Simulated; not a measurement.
# Dy2Sc2S6, PBE +U: a self-consistent calculation at fixed positions

Program: an electronic-structure code (development build), plane waves with its own PAW datasets. The cell is a known structure type with other elements put in, at an estimated volume. It was generated, and needn't be a real material.

## Input

Lengths are in Å, energies in eV and positions fractional. Keys for the starting density, mixing and convergence are left out.

```yaml
crystal:
  lattice:
    - [3.76078381, 0.0, 0.0]
    - [1.88039191, -6.07241254, 0.0]
    - [0.0, 0.0, -9.20639839]
  atoms:
    - { symbol: Dy, position: [0.7484, 0.5032, 0.75] }
    - { symbol: Dy, position: [0.2516, 0.4968, 0.25] }
    - { symbol: Sc, position: [0.0, 0.0, 0.0] }
    - { symbol: Sc, position: [0.0, 0.0, 0.5] }
    - { symbol: S, position: [0.35889, 0.28222, 0.9397] }
    - { symbol: S, position: [0.64111, 0.71778, 0.4397] }
    - { symbol: S, position: [0.64111, 0.71778, 0.0603] }
    - { symbol: S, position: [0.35889, 0.28222, 0.5603] }
    - { symbol: S, position: [0.08026, 0.83948, 0.75] }
    - { symbol: S, position: [0.91974, 0.16052, 0.25] }
kpoints:
  mp_grid: { grid: [5, 3, 2], shift: [0.5, 0.0, 0.0] }
magnetization:
  spin_polarized: true
scf:
  occupations: { method: fermi_dirac }
hamiltonian:
  pseudopotentials: { kind: paw }
  xc: pbe
  hubbard:
    projectors: all-electron-ortho-atomic
    sites: [{ species: Dy, l: f, u_eff: 5.08 }]
basis:
  ecutwfc: 420
```

## Result

- Free energy: -30913.3948 eV per cell, -3091.3395 eV per atom (its zero depends on the PAW datasets)
- Energy extrapolated to zero smearing: -30913.3932 eV per cell
- Valence electrons: 98
- k-points at the start of the run: 16
- Spin: collinear
- Total spin moment of the cell: about 10.0 μB

Electrons near each atom are the smooth valence density's integral over a sphere (radii in Å: Dy 1.40, Sc 1.40, S 1.32). The spheres may overlap, only waves up to 11 Å⁻¹ are summed, and the values aren't ionic charges. The spin moments are the program's own, from other spheres that don't overlap.

| Atom | Electrons | Spin moment, μB |
|---|---|---|
| Dy 1 | 17.60 | 4.99 |
| Dy 2 | 17.60 | 4.99 |
| Sc 3 | 9.60 | 0.00 |
| Sc 4 | 9.60 | 0.00 |
| S 5 | 5.38 | -0.01 |
| S 6 | 5.38 | -0.01 |
| S 7 | 5.38 | -0.01 |
| S 8 | 5.38 | -0.01 |
| S 9 | 5.46 | -0.01 |
| S 10 | 5.46 | -0.01 |

Long-wave Fourier components of the smooth valence density, as the integral over the cell of the density times exp(-iG·r), in electrons:

| h k l | d, Å | Re | Im |
|---|---|---|---|
| 0 1 0 | 6.072 | -14.7 | 0.00 |
| 0 1 1 | 5.069 | -1.84 | 0.00 |
| 0 1 -1 | 5.069 | 1.84 | 0.00 |
| 0 0 2 | 4.603 | -11.1 | 0.00 |
| 0 1 2 | 3.668 | 36.8 | 0.00 |
| 0 1 -2 | 3.668 | 36.8 | 0.00 |
| 1 1 0 | 3.592 | 11.3 | 0.00 |
| 1 0 0 | 3.592 | 11.3 | 0.00 |
| 1 0 1 | 3.347 | -20.0 | 0.00 |
| 1 0 -1 | 3.347 | 20.0 | 0.00 |
| 1 1 1 | 3.347 | 20.0 | 0.00 |
| 1 1 -1 | 3.347 | -20.0 | 0.00 |
| 0 2 0 | 3.036 | 25.4 | 0.00 |
| 0 2 1 | 2.883 | -4.95 | 0.00 |

This state isn't known to be the ground state. An open f shell has many self-consistent states, and a run often ends in a higher one.
